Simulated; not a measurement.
# Ge3Hf, r2SCAN: a self-consistent calculation at fixed positions

Program: an electronic-structure code (development build), plane waves with its own PAW datasets. The cell is a known structure type with other elements put in, at an estimated volume. It was generated, and needn't be a real material.

## Input

Lengths are in Å, energies in eV and positions fractional. Keys for the starting density, mixing and convergence are left out.

```yaml
crystal:
  lattice:
    - [4.098977, 0.0, 0.0]
    - [0.0, 4.098977, 0.0]
    - [0.0, 0.0, 4.098977]
  atoms:
    - { symbol: Ge, position: [0.0, 0.5, 0.5] }
    - { symbol: Ge, position: [0.5, 0.0, 0.5] }
    - { symbol: Ge, position: [0.5, 0.5, 0.0] }
    - { symbol: Hf, position: [0.0, 0.0, 0.0] }
kpoints:
  mp_grid: { grid: [5, 5, 5], shift: [0.0, 0.0, 0.0] }
magnetization:
  spin_polarized: false
scf:
  occupations: { method: gaussian, width: 0.1305 }
  lower_state_search: "off"
hamiltonian:
  pseudopotentials: { kind: paw }
  xc: r2scan
basis:
  ecutwfc: 500
```

## Result

- Free energy: -28641.5116 eV per cell, -7160.3779 eV per atom (its zero depends on the PAW datasets)
- Energy extrapolated to zero smearing: -28641.4970 eV per cell
- Valence electrons: 68
- k-points at the start of the run: 10
- Spin: not polarised

Electrons near each atom are the smooth valence density's integral over a sphere (radii in Å: Ge 1.40, Hf 1.40). The spheres may overlap, only waves up to 11 Å⁻¹ are summed, and the values aren't ionic charges.

| Atom | Electrons |
|---|---|
| Ge 1 | 13.05 |
| Ge 2 | 13.05 |
| Ge 3 | 13.05 |
| Hf 4 | 23.94 |

Long-wave Fourier components of the smooth valence density, as its integral over the cell times exp(-iG·r), in electrons:

| h k l | d, Å | Re | Im |
|---|---|---|---|
| 0 0 1 | 4.099 | 9.26 | 0.00 |
| 0 1 0 | 4.099 | 9.26 | 0.00 |
| 1 0 0 | 4.099 | 9.26 | 0.00 |
| 0 1 1 | 2.898 | 7.40 | 0.00 |
| 0 1 -1 | 2.898 | 7.40 | 0.00 |
| 1 0 1 | 2.898 | 7.40 | 0.00 |
| 1 0 -1 | 2.898 | 7.40 | 0.00 |
| 1 1 0 | 2.898 | 7.40 | 0.00 |
| 1 -1 0 | 2.898 | 7.40 | 0.00 |
| 1 1 1 | 2.366 | 39.3 | 0.00 |
| 1 1 -1 | 2.366 | 39.3 | 0.00 |
| 1 -1 1 | 2.366 | 39.3 | 0.00 |
| 1 -1 -1 | 2.366 | 39.3 | 0.00 |
| 0 0 2 | 2.050 | 34.7 | 0.00 |

This state isn't known to be the ground state.
